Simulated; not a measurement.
# CePt3, r2SCAN: a self-consistent calculation at fixed positions

Program: an electronic-structure code (development build), plane waves with its own PAW datasets. The cell matches entry 2310309 of the Crystallography Open Database, at 1.035 times its volume per atom.

## Input

Lengths are in Å, energies in eV and positions fractional. Keys for the starting density, mixing and convergence are left out.

```yaml
crystal:
  lattice:
    - [4.21044842, 0.0, 0.0]
    - [0.0, 4.21044842, 0.0]
    - [0.0, 0.0, 4.21044842]
  atoms:
    - { symbol: Ce, position: [0.0, 0.0, 0.0] }
    - { symbol: Pt, position: [0.0, 0.5, 0.5] }
    - { symbol: Pt, position: [0.5, 0.0, 0.5] }
    - { symbol: Pt, position: [0.5, 0.5, 0.0] }
kpoints:
  mp_grid: { grid: [4, 4, 4], shift: [0.0, 0.0, 0.0] }
magnetization:
  spin_polarized: false
scf:
  occupations: { method: tetrahedron }
  lower_state_search: standard
hamiltonian:
  pseudopotentials: { kind: paw }
  xc: r2scan
basis:
  ecutwfc: 500
```

## Result

- Free energy: -44203.9826 eV per cell, -11050.9957 eV per atom (its zero depends on the PAW datasets)
- Valence electrons: 66
- k-points at the start of the run: 10
- Spin: not polarised

Electrons near each atom are the smooth valence density's integral over a sphere (radii in Å: Ce 1.40, Pt 1.40). The spheres may overlap, only waves up to 11 Å⁻¹ are summed, and the values aren't ionic charges.

| Atom | Electrons |
|---|---|
| Ce 1 | 9.43 |
| Pt 2 | 16.97 |
| Pt 3 | 16.97 |
| Pt 4 | 16.97 |

Long-wave Fourier components of the smooth valence density, as its integral over the cell times exp(-iG·r), in electrons:

| h k l | d, Å | Re | Im |
|---|---|---|---|
| 0 0 1 | 4.210 | -6.74 | 0.00 |
| 0 1 0 | 4.210 | -6.74 | 0.00 |
| 1 0 0 | 4.210 | -6.74 | 0.00 |
| 0 1 1 | 2.977 | -6.39 | 0.00 |
| 0 1 -1 | 2.977 | -6.39 | 0.00 |
| 1 0 1 | 2.977 | -6.39 | 0.00 |
| 1 0 -1 | 2.977 | -6.39 | 0.00 |
| 1 1 0 | 2.977 | -6.39 | 0.00 |
| 1 -1 0 | 2.977 | -6.39 | 0.00 |
| 1 1 1 | 2.431 | 28.6 | 0.00 |
| 1 1 -1 | 2.431 | 28.6 | 0.00 |
| 1 -1 1 | 2.431 | 28.6 | 0.00 |
| 1 -1 -1 | 2.431 | 28.6 | 0.00 |
| 0 0 2 | 2.105 | 22.6 | 0.00 |

This state isn't known to be the ground state.
